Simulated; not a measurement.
# SiP, ωPBEh: a self-consistent calculation at fixed positions

Program: an electronic-structure code (development build), plane waves with its own PAW datasets. The cell is a known structure type with other elements put in, at an estimated volume. It was generated, and needn't be a real material.

## Input

Lengths are in Å, energies in eV and positions fractional. Keys for the starting density, mixing and convergence are left out.

```yaml
crystal:
  lattice:
    - [3.02503, 0.0, 0.0]
    - [0.0, 3.02503, 0.0]
    - [0.0, 0.0, 3.02503]
  atoms:
    - { symbol: Si, position: [0.5, 0.5, 0.5] }
    - { symbol: P, position: [0.0, 0.0, 0.0] }
kpoints:
  mp_grid: { grid: [4, 4, 4], shift: [0, 0, 0] }
magnetization:
  spin_polarized: false
scf:
  occupations: { method: fermi_dirac }
hamiltonian:
  pseudopotentials: { kind: paw }
  xc: wpbeh
basis:
  ecutwfc: 420
```

## Result

The hybrid ran on the mesh above. Its free energy and density were then corrected to a 6×6×6 mesh, by adding the change that a PBE run showed between the two meshes.

- Free energy: -1392.2983 eV per cell, -696.1492 eV per atom (its zero depends on the PAW datasets)
- Valence electrons: 9
- k-points at the start of the run: 10
- Spin: not polarised

Electrons near each atom are the smooth valence density's integral over a sphere (radii in Å: Si 1.40, P 1.39). The spheres may overlap, only waves up to 11 Å⁻¹ are summed, and the values aren't ionic charges.

| Atom | Electrons |
|---|---|
| Si 1 | 3.36 |
| P 2 | 4.65 |

Long-wave Fourier components of the smooth valence density, as its integral over the cell times exp(-iG·r), in electrons:

| h k l | d, Å | Re | Im |
|---|---|---|---|
| 0 0 1 | 3.025 | 0.74 | 0.00 |
| 0 1 0 | 3.025 | 0.74 | 0.00 |
| 1 0 0 | 3.025 | 0.74 | 0.00 |
| 0 1 1 | 2.139 | 0.60 | 0.00 |
| 0 1 -1 | 2.139 | 0.60 | 0.00 |
| 1 0 1 | 2.139 | 0.60 | 0.00 |
| 1 0 -1 | 2.139 | 0.60 | 0.00 |
| 1 1 0 | 2.139 | 0.60 | 0.00 |
| 1 -1 0 | 2.139 | 0.60 | 0.00 |
| 1 1 1 | 1.746 | 0.12 | 0.00 |
| 1 1 -1 | 1.746 | 0.12 | 0.00 |
| 1 -1 1 | 1.746 | 0.12 | 0.00 |
| 1 -1 -1 | 1.746 | 0.12 | 0.00 |
| 0 0 2 | 1.512 | -0.43 | 0.00 |

This state isn't known to be the ground state.
